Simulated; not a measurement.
# TaAl3, a composed functional: a self-consistent calculation at fixed positions

Program: an electronic-structure code (development build), plane waves with its own PAW datasets. The cell matches entry 4312726 of the Crystallography Open Database, at 1.003 times its volume per atom.

## Input

Lengths are in Å, energies in eV and positions fractional. Keys for the starting density, mixing and convergence are left out.

```yaml
crystal:
  lattice:
    - [-1.92234078, 1.92234078, 4.27397029]
    - [1.92234078, -1.92234078, 4.27397029]
    - [1.92234078, 1.92234078, -4.27397029]
  atoms:
    - { symbol: Ta, position: [0.5, 0.5, 0.0] }
    - { symbol: Al, position: [0.0, 0.0, 0.0] }
    - { symbol: Al, position: [0.75, 0.25, 0.5] }
    - { symbol: Al, position: [0.25, 0.75, 0.5] }
kpoints:
  mp_grid: { grid: [5, 5, 7], shift: [0.5, 0.5, 0.5] }
magnetization:
  spin_polarized: false
scf:
  occupations: { method: fermi_dirac }
  lower_state_search: "off"
hamiltonian:
  pseudopotentials: { kind: paw }
  xc: { exchange: { rpw86: 0.43, slater: 0.57 }, correlation: pbesol }
basis:
  ecutwfc: 420
```

## Result

- Free energy: -11356.5070 eV per cell, -2839.1268 eV per atom (its zero depends on the PAW datasets)
- Energy extrapolated to zero smearing: -11356.4941 eV per cell
- Valence electrons: 22
- k-points at the start of the run: 54
- Spin: not polarised

Electrons near each atom are the smooth valence density's integral over a sphere (radii in Å: Ta 1.40, Al 1.40). The spheres may overlap, only waves up to 11 Å⁻¹ are summed, and the values aren't ionic charges.

| Atom | Electrons |
|---|---|
| Ta 1 | 11.33 |
| Al 2 | 2.39 |
| Al 3 | 2.35 |
| Al 4 | 2.35 |

Long-wave Fourier components of the smooth valence density, as its integral over the cell times exp(-iG·r), in electrons:

| h k l | d, Å | Re | Im |
|---|---|---|---|
| 1 1 -1 | 4.274 | 7.70 | 0.00 |
| 1 0 -1 | 3.506 | -6.91 | 0.00 |
| 0 1 0 | 3.506 | -6.91 | 0.00 |
| 0 1 -1 | 3.506 | -6.91 | 0.00 |
| 1 0 0 | 3.506 | -6.91 | 0.00 |
| 0 0 1 | 2.719 | 5.47 | 0.00 |
| 1 -1 0 | 2.719 | 5.47 | 0.00 |
| 1 1 -2 | 2.294 | 4.43 | 0.00 |
| 2 0 -1 | 2.294 | 4.43 | 0.00 |
| 0 2 -1 | 2.294 | 4.43 | 0.00 |
| 1 1 0 | 2.294 | 4.43 | 0.00 |
| 1 2 -2 | 2.289 | -4.28 | 0.00 |
| 1 2 -1 | 2.289 | -4.28 | 0.00 |
| 2 1 -2 | 2.289 | -4.28 | 0.00 |

This state isn't known to be the ground state.
